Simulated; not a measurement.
# SeSc, a composed functional: a self-consistent calculation at fixed positions

Program: an electronic-structure code (development build), plane waves with its own PAW datasets. The cell matches entry 1537916 of the Crystallography Open Database, at 1.014 times its volume per atom.

## Input

Lengths are in Å, energies in eV and positions fractional. Keys for the starting density, mixing and convergence are left out.

```yaml
crystal:
  lattice:
    - [0.0, 2.73072, 2.73072]
    - [2.73072, 0.0, 2.73072]
    - [2.73072, 2.73072, 0.0]
  atoms:
    - { symbol: Se, position: [0.5, 0.5, 0.5] }
    - { symbol: Sc, position: [0.0, 0.0, 0.0] }
kpoints:
  mp_grid: { grid: [3, 3, 3], shift: [0, 0, 0] }
magnetization:
  spin_polarized: false
scf:
  occupations: { method: cold, width: 0.0112 }
hamiltonian:
  pseudopotentials: { kind: paw }
  xc:
    exchange: pbe
    correlation: pbe
    exx: { coeff: 0.411, omega: 0.321 }
basis:
  ecutwfc: 420
```

## Result

The hybrid ran on the mesh above. Its free energy and density were then corrected to a 6×6×6 mesh, by adding the change that a PBE run showed between the two meshes.

- Free energy: -7611.1079 eV per cell, -3805.5540 eV per atom (its zero depends on the PAW datasets)
- Valence electrons: 27
- k-points at the start of the run: 4
- Spin: not polarised

Electrons near each atom are the smooth valence density's integral over a sphere (radii in Å: Se 1.40, Sc 1.40). The spheres may overlap, only waves up to 11 Å⁻¹ are summed, and the values aren't ionic charges.

| Atom | Electrons |
|---|---|
| Se 1 | 15.33 |
| Sc 2 | 9.47 |

Long-wave Fourier components of the smooth valence density, as its integral over the cell times exp(-iG·r), in electrons:

| h k l | d, Å | Re | Im |
|---|---|---|---|
| 0 0 1 | 3.153 | -4.76 | 0.00 |
| 0 1 0 | 3.153 | -4.76 | 0.00 |
| 1 0 0 | 3.153 | -4.76 | 0.00 |
| 1 1 1 | 3.153 | -4.76 | 0.00 |
| 0 1 1 | 2.731 | 15.9 | 0.00 |
| 1 0 1 | 2.731 | 15.9 | 0.00 |
| 1 1 0 | 2.731 | 15.9 | 0.00 |
| 0 1 -1 | 1.931 | 11.3 | 0.00 |
| 1 0 -1 | 1.931 | 11.3 | 0.00 |
| 1 1 2 | 1.931 | 11.3 | 0.00 |
| 1 2 1 | 1.931 | 11.3 | 0.00 |
| 1 -1 0 | 1.931 | 11.3 | 0.00 |
| 2 1 1 | 1.931 | 11.3 | 0.00 |
| 0 1 2 | 1.647 | -3.29 | 0.00 |

A later search on this cell and these settings reached a state 16 meV per atom lower, so the state above isn't the ground state.
